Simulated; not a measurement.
# Ba2S6Ta2, r2SCAN: a self-consistent calculation at fixed positions

Program: an electronic-structure code (development build), plane waves with its own PAW datasets. The cell is strained, with displaced atoms. It was generated, and needn't be a real material.

## Input

Lengths are in Å, energies in eV and positions fractional. Keys for the starting density, mixing and convergence are left out.

```yaml
crystal:
  lattice:
    - [6.833924, 0.017909, 0.03785]
    - [-3.401452, 5.962726, -0.047268]
    - [0.031757, -0.02746, 5.693789]
  atoms:
    - { symbol: Ba, position: [0.341876, 0.66372, 0.771213] }
    - { symbol: Ba, position: [0.675994, 0.336524, 0.267733] }
    - { symbol: S, position: [0.222939, 0.360884, 0.287489] }
    - { symbol: S, position: [0.839157, 0.154101, 0.792252] }
    - { symbol: S, position: [0.670796, 0.829386, 0.280991] }
    - { symbol: S, position: [0.817766, 0.643367, 0.737579] }
    - { symbol: S, position: [0.181789, 0.837398, 0.19827] }
    - { symbol: S, position: [0.350524, 0.176375, 0.771991] }
    - { symbol: Ta, position: [0.012407, 0.030689, 0.981871] }
    - { symbol: Ta, position: [0.979883, 0.967891, 0.454281] }
kpoints:
  mp_grid: { grid: [3, 3, 3], shift: [0.0, 0.5, 0.5] }
magnetization:
  spin_polarized: false
scf:
  occupations: { method: fermi_dirac }
  lower_state_search: "off"
hamiltonian:
  pseudopotentials: { kind: paw }
  xc: r2scan
basis:
  ecutwfc: 500
```

## Result

- Free energy: -37267.4107 eV per cell, -3726.7411 eV per atom (its zero depends on the PAW datasets)
- Energy extrapolated to zero smearing: -37267.3592 eV per cell
- Valence electrons: 82
- k-points at the start of the run: 14
- Spin: not polarised

Electrons near each atom are the smooth valence density's integral over a sphere (radii in Å: Ba 1.40, S 1.32, Ta 1.40). The spheres may overlap, only waves up to 11 Å⁻¹ are summed, and the values aren't ionic charges.

| Atom | Electrons |
|---|---|
| Ba 1 | 7.31 |
| Ba 2 | 7.30 |
| S 3 | 5.39 |
| S 4 | 5.74 |
| S 5 | 5.72 |
| S 6 | 5.39 |
| S 7 | 5.48 |
| S 8 | 5.46 |
| Ta 9 | 11.64 |
| Ta 10 | 11.52 |

Long-wave Fourier components of the smooth valence density, as its integral over the cell times exp(-iG·r), in electrons:

| h k l | d, Å | Re | Im |
|---|---|---|---|
| 0 1 0 | 5.971 | 17.1 | 0.22 |
| 1 0 0 | 5.945 | 16.3 | 0.48 |
| 1 -1 0 | 5.918 | 19.9 | 0.25 |
| 0 0 1 | 5.693 | 1.57 | -1.51 |
| 0 1 -1 | 4.141 | 3.40 | -1.39 |
| 1 -1 1 | 4.133 | -4.68 | -0.25 |
| 1 0 1 | 4.122 | 3.10 | -4.73 |
| 1 0 -1 | 4.102 | -0.91 | -2.53 |
| 0 1 1 | 4.101 | 1.12 | -4.09 |
| 1 -1 -1 | 4.074 | 1.09 | 2.45 |
| 1 1 0 | 3.448 | 16.9 | 1.18 |
| 1 -2 0 | 3.432 | 16.4 | 1.04 |
| 2 -1 0 | 3.417 | 16.4 | 0.11 |
| 0 2 0 | 2.986 | 2.69 | 0.11 |

This state isn't known to be the ground state.
